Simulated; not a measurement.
# In6Tm2, PBE: a self-consistent calculation at fixed positions

Program: an electronic-structure code (development build), plane waves with its own PAW datasets. The cell is a known structure type with other elements put in, then strained and with its atoms displaced. It was generated, and needn't be a real material.

## Input

Lengths are in Å, energies in eV and positions fractional. Keys for the starting density, mixing and convergence are left out.

```yaml
crystal:
  lattice:
    - [3.625563, 5.413398, 0.005568]
    - [3.63691, -5.42099, -0.008018]
    - [0.001654, -0.006136, -4.898792]
  atoms:
    - { symbol: In, position: [0.799007, 0.169258, 0.71703] }
    - { symbol: In, position: [0.159048, 0.894293, 0.216245] }
    - { symbol: In, position: [0.254689, 0.100495, 0.741775] }
    - { symbol: In, position: [0.690291, 0.90896, 0.274151] }
    - { symbol: In, position: [0.104221, 0.342191, 0.262416] }
    - { symbol: In, position: [0.911725, 0.694482, 0.775862] }
    - { symbol: Tm, position: [0.398032, 0.590788, 0.728506] }
    - { symbol: Tm, position: [0.579456, 0.351165, 0.296862] }
kpoints:
  mp_grid: { grid: [3, 3, 4], shift: [0.0, 0.0, 0.0] }
magnetization:
  spin_polarized: false
scf:
  occupations: { method: fermi_dirac }
  lower_state_search: "off"
hamiltonian:
  pseudopotentials: { kind: paw }
  xc: pbe
basis:
  ecutwfc: 420
```

## Result

- Free energy: -59410.3338 eV per cell, -7426.2917 eV per atom (its zero depends on the PAW datasets)
- Energy extrapolated to zero smearing: -59409.9722 eV per cell
- Valence electrons: 124
- k-points at the start of the run: 19
- Spin: not polarised

Electrons near each atom are the smooth valence density's integral over a sphere (radii in Å: In 1.40, Tm 1.40). The spheres may overlap, only waves up to 11 Å⁻¹ are summed, and the values aren't ionic charges.

| Atom | Electrons |
|---|---|
| In 1 | 11.55 |
| In 2 | 11.63 |
| In 3 | 11.69 |
| In 4 | 11.56 |
| In 5 | 11.56 |
| In 6 | 11.57 |
| Tm 7 | 20.95 |
| Tm 8 | 20.98 |

Long-wave Fourier components of the smooth valence density, as its integral over the cell times exp(-iG·r), in electrons:

| h k l | d, Å | Re | Im |
|---|---|---|---|
| 0 1 0 | 6.038 | -6.84 | -7.72 |
| 1 0 0 | 6.027 | -11.2 | -2.87 |
| 1 -1 0 | 5.417 | 12.6 | -2.11 |
| 0 0 1 | 4.899 | -9.49 | 0.65 |
| 0 1 1 | 3.808 | -11.6 | 1.45 |
| 1 0 -1 | 3.803 | -1.69 | -6.19 |
| 0 1 -1 | 3.801 | 19.7 | 12.9 |
| 1 0 1 | 3.800 | 18.0 | -1.83 |
| 1 -1 -1 | 3.638 | 13.7 | -6.46 |
| 1 1 0 | 3.631 | 22.2 | 8.22 |
| 1 -1 1 | 3.629 | -15.1 | -0.20 |
| 1 -2 0 | 3.236 | -0.01 | -12.1 |
| 2 -1 0 | 3.231 | -7.84 | -13.3 |
| 0 2 0 | 3.019 | -3.70 | 3.41 |

This state isn't known to be the ground state.
